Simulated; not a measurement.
# GaPCoS4Mo2, a composed functional: a self-consistent calculation at fixed positions

Program: an electronic-structure code (development build), plane waves with its own PAW datasets. The cell is a stack of two films. It was generated, and needn't be a real material.

## Input

Lengths are in Å, energies in eV and positions fractional. Keys for the starting density, mixing and convergence are left out.

```yaml
crystal:
  lattice:
    - [3.4611, -0.003281, -0.067395]
    - [-1.736412, 6.372596, 0.071609]
    - [-0.134596, 0.042382, 7.299213]
  atoms:
    - { symbol: Ga, position: [0.923133, 0.074131, 0.092331] }
    - { symbol: P, position: [0.123736, 0.438242, 0.16245] }
    - { symbol: Co, position: [0.098875, 0.305806, 0.895291] }
    - { symbol: S, position: [0.437207, 0.039664, 0.891083] }
    - { symbol: S, position: [0.736564, 0.601524, 0.867084] }
    - { symbol: S, position: [0.320459, 0.763147, 0.508302] }
    - { symbol: S, position: [0.05646, 0.269378, 0.590401] }
    - { symbol: Mo, position: [0.503884, 0.104913, 0.415417] }
    - { symbol: Mo, position: [0.912921, 0.918192, 0.67241] }
kpoints:
  mp_grid: { grid: [5, 3, 3], shift: [0.0, 0.0, 0.0] }
magnetization:
  spin_polarized: false
scf:
  occupations: { method: methfessel_paxton, width: 0.0428 }
  lower_state_search: "off"
hamiltonian:
  pseudopotentials: { kind: paw }
  xc: { exchange: b88, correlation: lyp }
basis:
  ecutwfc: 420
```

## Result

- Free energy: -23250.2199 eV per cell, -2583.3578 eV per atom (its zero depends on the PAW datasets)
- Energy extrapolated to zero smearing: -23250.2199 eV per cell
- Valence electrons: 87
- k-points at the start of the run: 23
- Spin: not polarised

Electrons near each atom are the smooth valence density's integral over a sphere (radii in Å: Ga 1.40, P 1.39, Co 1.39, S 1.32, Mo 1.40). The spheres may overlap, only waves up to 11 Å⁻¹ are summed, and the values aren't ionic charges.

| Atom | Electrons |
|---|---|
| Ga 1 | 12.73 |
| P 2 | 4.34 |
| Co 3 | 17.34 |
| S 4 | 5.76 |
| S 5 | 5.25 |
| S 6 | 5.65 |
| S 7 | 5.72 |
| Mo 8 | 12.78 |
| Mo 9 | 13.11 |

Long-wave Fourier components of the smooth valence density, as its integral over the cell times exp(-iG·r), in electrons:

| h k l | d, Å | Re | Im |
|---|---|---|---|
| 0 0 1 | 7.295 | 6.25 | 14.5 |
| 0 1 0 | 6.371 | 22.0 | -21.2 |
| 0 1 1 | 4.827 | -10.7 | -14.6 |
| 0 1 -1 | 4.771 | -5.92 | -10.3 |
| 0 0 2 | 3.647 | 11.0 | 5.57 |
| 1 -1 0 | 3.340 | 7.37 | 17.7 |
| 1 0 0 | 3.337 | 18.0 | -2.03 |
| 0 2 0 | 3.185 | 1.03 | -1.70 |
| 0 1 2 | 3.181 | 14.7 | -17.8 |
| 0 1 -2 | 3.150 | -8.45 | 2.08 |
| 1 -1 -1 | 3.083 | 13.6 | 4.82 |
| 1 0 -1 | 3.074 | 14.7 | -11.1 |
| 1 0 1 | 2.997 | 17.7 | 9.16 |
| 1 -1 1 | 2.992 | 6.50 | 24.7 |

This state isn't known to be the ground state.
